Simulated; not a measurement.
# Sr2B4Ir4, a composed functional: a self-consistent calculation at fixed positions

Program: an electronic-structure code (development build), plane waves with its own PAW datasets. The cell is strained, with displaced atoms. It was generated, and needn't be a real material.

## Input

Lengths are in Å, energies in eV and positions fractional. Keys for the starting density, mixing and convergence are left out.

```yaml
crystal:
  lattice:
    - [0.021147, 4.658216, 3.028491]
    - [-0.055768, -4.653393, 3.020965]
    - [5.417494, 0.04144, -3.055526]
  atoms:
    - { symbol: Sr, position: [0.015266, 0.023731, 0.981077] }
    - { symbol: Sr, position: [0.735233, 0.269788, 0.476513] }
    - { symbol: B, position: [0.328394, 0.649221, 0.996887] }
    - { symbol: B, position: [0.676421, 0.308827, 0.972554] }
    - { symbol: B, position: [0.452968, 0.595742, 0.503745] }
    - { symbol: B, position: [0.055886, 0.945927, 0.525464] }
    - { symbol: Ir, position: [0.35523, 0.388041, 0.737127] }
    - { symbol: Ir, position: [0.666415, 0.635966, 0.275751] }
    - { symbol: Ir, position: [0.347675, 0.814041, 0.742008] }
    - { symbol: Ir, position: [0.099468, 0.578859, 0.207548] }
kpoints:
  mp_grid: { grid: [4, 4, 4], shift: [0.0, 0.5, 0.0] }
magnetization:
  spin_polarized: false
scf:
  occupations: { method: fermi_dirac }
  lower_state_search: "off"
hamiltonian:
  pseudopotentials: { kind: paw }
  xc: { exchange: r2scan, correlation: pbe }
basis:
  ecutwfc: 500
```

## Result

- Free energy: -55526.5570 eV per cell, -5552.6557 eV per atom (its zero depends on the PAW datasets)
- Energy extrapolated to zero smearing: -55526.5202 eV per cell
- Valence electrons: 100
- k-points at the start of the run: 32
- Spin: not polarised

Electrons near each atom are the smooth valence density's integral over a sphere (radii in Å: Sr 1.40, B 1.15, Ir 1.40). The spheres may overlap, only waves up to 11 Å⁻¹ are summed, and the values aren't ionic charges.

| Atom | Electrons |
|---|---|
| Sr 1 | 8.18 |
| Sr 2 | 8.18 |
| B 3 | 3.49 |
| B 4 | 2.99 |
| B 5 | 3.25 |
| B 6 | 3.15 |
| Ir 7 | 16.67 |
| Ir 8 | 16.51 |
| Ir 9 | 16.55 |
| Ir 10 | 16.39 |

Long-wave Fourier components of the smooth valence density, as its integral over the cell times exp(-iG·r), in electrons:

| h k l | d, Å | Re | Im |
|---|---|---|---|
| 0 0 1 | 5.399 | -0.38 | 1.31 |
| 1 -1 0 | 4.655 | 0.62 | 4.39 |
| 0 1 -1 | 4.621 | -7.59 | -12.5 |
| 1 0 -1 | 4.595 | -15.8 | 10.2 |
| 1 0 0 | 4.593 | -7.54 | -12.9 |
| 0 1 0 | 4.556 | -21.4 | 14.0 |
| 1 -1 1 | 3.555 | -4.21 | 3.31 |
| 1 -1 -1 | 3.498 | 6.49 | 0.69 |
| 1 1 -1 | 3.025 | 1.08 | -9.36 |
| 0 1 -2 | 2.961 | 17.9 | -21.2 |
| 1 0 -2 | 2.937 | 21.5 | 19.2 |
| 1 0 1 | 2.935 | 26.6 | -19.8 |
| 0 1 1 | 2.909 | 11.2 | 14.1 |
| 0 0 2 | 2.700 | -21.3 | -1.85 |

This state isn't known to be the ground state.
